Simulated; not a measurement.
# Br6Cr2Cs2, a composed functional: a self-consistent calculation at fixed positions

Program: an electronic-structure code (development build), plane waves with its own PAW datasets. The cell is strained, with displaced atoms. It was generated, and needn't be a real material.

## Input

Lengths are in Å, energies in eV and positions fractional. Keys for the starting density, mixing and convergence are left out.

```yaml
crystal:
  lattice:
    - [3.871172, 6.698818, -0.002691]
    - [-3.859463, 6.692059, 0.010557]
    - [-0.011359, 0.003894, 6.619057]
  atoms:
    - { symbol: Br, position: [0.151005, 0.664429, 0.290866] }
    - { symbol: Br, position: [0.328808, 0.843443, 0.773106] }
    - { symbol: Br, position: [0.15554, 0.162633, 0.264724] }
    - { symbol: Br, position: [0.843313, 0.31351, 0.786564] }
    - { symbol: Br, position: [0.691485, 0.154239, 0.282458] }
    - { symbol: Br, position: [0.834558, 0.845683, 0.754172] }
    - { symbol: Cr, position: [0.997946, 0.994008, 0.979083] }
    - { symbol: Cr, position: [0.005264, 0.013807, 0.501281] }
    - { symbol: Cs, position: [0.320166, 0.333599, 0.745255] }
    - { symbol: Cs, position: [0.641544, 0.663586, 0.255509] }
kpoints:
  mp_grid: { grid: [3, 3, 3], shift: [0.0, 0.0, 0.0] }
magnetization:
  spin_polarized: false
scf:
  occupations: { method: fermi_dirac }
  lower_state_search: "off"
hamiltonian:
  pseudopotentials: { kind: paw }
  xc: { exchange: r2scan, correlation: pbe }
basis:
  ecutwfc: 500
```

## Result

- Free energy: -34899.3978 eV per cell, -3489.9398 eV per atom (its zero depends on the PAW datasets)
- Energy extrapolated to zero smearing: -34899.1862 eV per cell
- Valence electrons: 88
- k-points at the start of the run: 14
- Spin: not polarised

Electrons near each atom are the smooth valence density's integral over a sphere (radii in Å: Br 1.40, Cr 1.40, Cs 1.40). The spheres may overlap, only waves up to 11 Å⁻¹ are summed, and the values aren't ionic charges.

| Atom | Electrons |
|---|---|
| Br 1 | 6.10 |
| Br 2 | 6.13 |
| Br 3 | 6.14 |
| Br 4 | 6.16 |
| Br 5 | 6.14 |
| Br 6 | 6.13 |
| Cr 7 | 12.87 |
| Cr 8 | 12.87 |
| Cs 9 | 6.68 |
| Cs 10 | 6.68 |

Long-wave Fourier components of the smooth valence density, as its integral over the cell times exp(-iG·r), in electrons:

| h k l | d, Å | Re | Im |
|---|---|---|---|
| 1 0 0 | 6.700 | 26.1 | -0.53 |
| 1 1 0 | 6.695 | 25.7 | -1.51 |
| 0 1 0 | 6.690 | 25.9 | -1.15 |
| 0 0 1 | 6.619 | -1.46 | 1.84 |
| 1 0 -1 | 4.714 | -1.93 | -0.33 |
| 0 1 1 | 4.714 | 1.57 | 3.74 |
| 1 1 1 | 4.710 | -1.79 | -0.47 |
| 1 1 -1 | 4.704 | 2.07 | -1.66 |
| 1 0 1 | 4.703 | 1.56 | 3.22 |
| 0 1 -1 | 4.697 | -1.58 | -1.29 |
| 2 1 0 | 3.869 | 21.4 | 2.81 |
| 1 -1 0 | 3.865 | 21.9 | 2.82 |
| 1 2 0 | 3.863 | 21.6 | -1.61 |
| 2 0 0 | 3.350 | 6.86 | -0.80 |

This state isn't known to be the ground state.
